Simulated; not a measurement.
# Co2B2Y, r2SCAN: a self-consistent calculation at fixed positions

Program: an electronic-structure code (development build), plane waves with its own PAW datasets. The cell is strained, with displaced atoms. It was generated, and needn't be a real material.

## Input

Lengths are in Å, energies in eV and positions fractional. Keys for the starting density, mixing and convergence are left out.

```yaml
crystal:
  lattice:
    - [0.018574, 3.680184, 0.031035]
    - [3.671926, 0.018574, -0.008505]
    - [1.856385, 1.808745, -4.818247]
  atoms:
    - { symbol: Co, position: [0.801066, 0.246879, 0.500404] }
    - { symbol: Co, position: [0.274536, 0.821296, 0.468728] }
    - { symbol: B, position: [0.333758, 0.372578, 0.223787] }
    - { symbol: B, position: [0.680118, 0.620399, 0.781132] }
    - { symbol: "Y", position: [0.948696, 0.032865, 0.010693] }
kpoints:
  mp_grid: { grid: [5, 5, 4], shift: [0.5, 0.5, 0.5] }
magnetization:
  spin_polarized: false
scf:
  occupations: { method: gaussian, width: 0.2681 }
  lower_state_search: "off"
hamiltonian:
  pseudopotentials: { kind: paw }
  xc: r2scan
basis:
  ecutwfc: 500
```

## Result

- Free energy: -14435.9810 eV per cell, -2887.1962 eV per atom (its zero depends on the PAW datasets)
- Energy extrapolated to zero smearing: -14435.9119 eV per cell
- Valence electrons: 51
- k-points at the start of the run: 50
- Spin: not polarised

Electrons near each atom are the smooth valence density's integral over a sphere (radii in Å: Co 1.39, B 1.15, Y 1.40). The spheres may overlap, only waves up to 11 Å⁻¹ are summed, and the values aren't ionic charges.

| Atom | Electrons |
|---|---|
| Co 1 | 16.95 |
| Co 2 | 16.95 |
| B 3 | 2.83 |
| B 4 | 2.62 |
| Y 5 | 8.96 |

Long-wave Fourier components of the smooth valence density, as its integral over the cell times exp(-iG·r), in electrons:

| h k l | d, Å | Re | Im |
|---|---|---|---|
| 0 0 1 | 4.829 | -21.0 | -3.46 |
| 1 0 0 | 3.458 | 6.47 | 1.51 |
| 0 1 1 | 3.438 | -0.46 | -1.27 |
| 0 1 0 | 3.427 | 9.72 | -2.66 |
| 1 0 1 | 3.419 | -2.19 | 2.45 |
| 1 1 1 | 2.612 | -15.6 | 8.28 |
| 1 -1 0 | 2.586 | -16.3 | 2.54 |
| 1 0 -1 | 2.443 | 5.50 | 1.38 |
| 0 1 2 | 2.426 | 5.23 | -1.33 |
| 0 1 -1 | 2.415 | -2.06 | 1.76 |
| 0 0 2 | 2.414 | 23.4 | 3.76 |
| 1 0 2 | 2.403 | 10.2 | 0.48 |
| 1 1 0 | 2.306 | 22.1 | -8.82 |
| 1 -1 -1 | 2.294 | 23.4 | -0.48 |

This state isn't known to be the ground state.
